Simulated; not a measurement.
# P2SrNi2, PBE0: a self-consistent calculation at fixed positions

Program: an electronic-structure code (development build), plane waves with its own PAW datasets. The cell is a known structure type with other elements put in, at an estimated volume. It was generated, and needn't be a real material.

## Input

Lengths are in Å, energies in eV and positions fractional. Keys for the starting density, mixing and convergence are left out.

```yaml
crystal:
  lattice:
    - [0.0, 3.843049, 0.0]
    - [3.843049, 0.0, 0.0]
    - [1.921525, 1.921525, -5.880048]
  atoms:
    - { symbol: P, position: [0.3525, 0.3525, 0.295] }
    - { symbol: P, position: [0.6475, 0.6475, 0.705] }
    - { symbol: Sr, position: [0.0, 0.0, 0.0] }
    - { symbol: Ni, position: [0.75, 0.25, 0.5], spin: 2.0 }
    - { symbol: Ni, position: [0.25, 0.75, 0.5], spin: -2.0 }
kpoints:
  mp_grid: { grid: [5, 5, 3], shift: [0, 0, 0] }
magnetization:
  spin_polarized: true
scf:
  occupations: { method: cold, width: 0.0496 }
hamiltonian:
  pseudopotentials: { kind: paw }
  xc: pbe0
basis:
  ecutwfc: 420
```

## Result

- Free energy: -16738.6249 eV per cell, -3347.7250 eV per atom (its zero depends on the PAW datasets)
- Energy extrapolated to zero smearing: -16738.6248 eV per cell
- Valence electrons: 56
- k-points at the start of the run: 24
- Spin: collinear
- Total spin moment of the cell: about -1.9 μB

Electrons near each atom are the smooth valence density's integral over a sphere (radii in Å: P 1.39, Sr 1.40, Ni 1.38). The spheres may overlap, only waves up to 11 Å⁻¹ are summed, and the values aren't ionic charges. The spin moments are the program's own, from other spheres that don't overlap.

| Atom | Electrons | Spin moment, μB |
|---|---|---|
| P 1 | 4.75 | -0.09 |
| P 2 | 4.75 | -0.09 |
| Sr 3 | 8.01 | -0.04 |
| Ni 4 | 18.06 | -0.82 |
| Ni 5 | 18.06 | -0.82 |

Long-wave Fourier components of the smooth valence density, as its integral over the cell times exp(-iG·r), in electrons:

| h k l | d, Å | Re | Im |
|---|---|---|---|
| 0 0 1 | 5.880 | -27.6 | 0.00 |
| 0 1 0 | 3.653 | 2.59 | 0.00 |
| 0 1 1 | 3.653 | 2.59 | 0.00 |
| 1 0 0 | 3.653 | 2.59 | 0.00 |
| 1 0 1 | 3.653 | 2.59 | 0.00 |
| 0 0 2 | 2.940 | 28.4 | 0.00 |
| 0 1 2 | 2.744 | 6.68 | 0.00 |
| 1 0 2 | 2.744 | 6.68 | 0.00 |
| 0 1 -1 | 2.744 | 6.67 | 0.00 |
| 1 0 -1 | 2.744 | 6.67 | 0.00 |
| 1 1 1 | 2.717 | -19.1 | 0.00 |
| 1 -1 0 | 2.717 | -19.1 | 0.00 |
| 1 1 2 | 2.467 | 27.4 | 0.00 |
| 1 -1 1 | 2.467 | 27.5 | 0.00 |

This state isn't known to be the ground state.
